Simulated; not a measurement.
# Sb4As2S4, r2SCAN: a self-consistent calculation at fixed positions

Program: an electronic-structure code (development build), plane waves with its own PAW datasets. The cell is a known structure type with other elements put in, at an estimated volume, with no exact symmetry. It was generated, and needn't be a real material.

## Input

Lengths are in Å, energies in eV and positions fractional. Keys for the starting density, mixing and convergence are left out.

```yaml
crystal:
  lattice:
    - [0.04041829, 3.93828489, -0.01251241]
    - [5.53800491, -1.91426763, 0.08147058]
    - [-0.18663577, 2.00436538, -11.32522569]
  atoms:
    - { symbol: Sb, position: [0.028231, 0.717195, 0.819368] }
    - { symbol: Sb, position: [0.120359, 0.305247, 0.173343] }
    - { symbol: Sb, position: [0.863299, 0.216982, 0.585067] }
    - { symbol: Sb, position: [0.097612, 0.773317, 0.430617] }
    - { symbol: As, position: [0.436499, 0.795816, 0.987274] }
    - { symbol: As, position: [0.605488, 0.241222, 0.0462] }
    - { symbol: S, position: [0.230262, 0.196017, 0.775549] }
    - { symbol: S, position: [0.623381, 0.771003, 0.222381] }
    - { symbol: S, position: [0.677716, 0.795246, 0.560902] }
    - { symbol: S, position: [0.414898, 0.23589, 0.420354] }
kpoints:
  mp_grid: { grid: [5, 3, 2], shift: [0.5, 0.5, 0.5] }
magnetization:
  spin_polarized: false
scf:
  occupations: { method: fermi_dirac }
  lower_state_search: "off"
hamiltonian:
  pseudopotentials: { kind: paw }
  xc: r2scan
basis:
  ecutwfc: 500
```

## Result

- Free energy: -39345.9408 eV per cell, -3934.5941 eV per atom (its zero depends on the PAW datasets)
- Energy extrapolated to zero smearing: -39345.9120 eV per cell
- Valence electrons: 114
- k-points at the start of the run: 15
- Spin: not polarised

Electrons near each atom are the smooth valence density's integral over a sphere (radii in Å: Sb 1.40, As 1.40, S 1.32). The spheres may overlap, only waves up to 11 Å⁻¹ are summed, and the values aren't ionic charges.

| Atom | Electrons |
|---|---|
| Sb 1 | 12.92 |
| Sb 2 | 13.11 |
| Sb 3 | 12.99 |
| Sb 4 | 13.31 |
| As 5 | 13.89 |
| As 6 | 14.25 |
| S 7 | 5.13 |
| S 8 | 5.10 |
| S 9 | 5.80 |
| S 10 | 5.27 |

Long-wave Fourier components of the smooth valence density, as its integral over the cell times exp(-iG·r), in electrons:

| h k l | d, Å | Re | Im |
|---|---|---|---|
| 0 0 1 | 11.315 | 7.46 | -2.08 |
| 0 0 2 | 5.657 | 19.6 | -6.50 |
| 0 1 0 | 5.555 | 5.92 | 0.14 |
| 0 1 -1 | 5.051 | 5.82 | -4.06 |
| 0 1 1 | 4.925 | -12.7 | 2.24 |
| 0 1 -2 | 4.029 | 42.4 | 1.96 |
| 0 1 2 | 3.902 | -24.8 | 3.01 |
| 0 0 3 | 3.772 | -9.34 | -7.38 |
| 1 0 0 | 3.688 | 6.67 | -4.01 |
| 1 0 1 | 3.683 | -25.7 | 3.43 |
| 1 -1 1 | 3.650 | -0.33 | -2.08 |
| 1 -1 0 | 3.630 | -15.6 | 0.25 |
| 1 0 -1 | 3.353 | -15.2 | -11.3 |
| 1 0 2 | 3.342 | -3.83 | 12.8 |

This state isn't known to be the ground state.
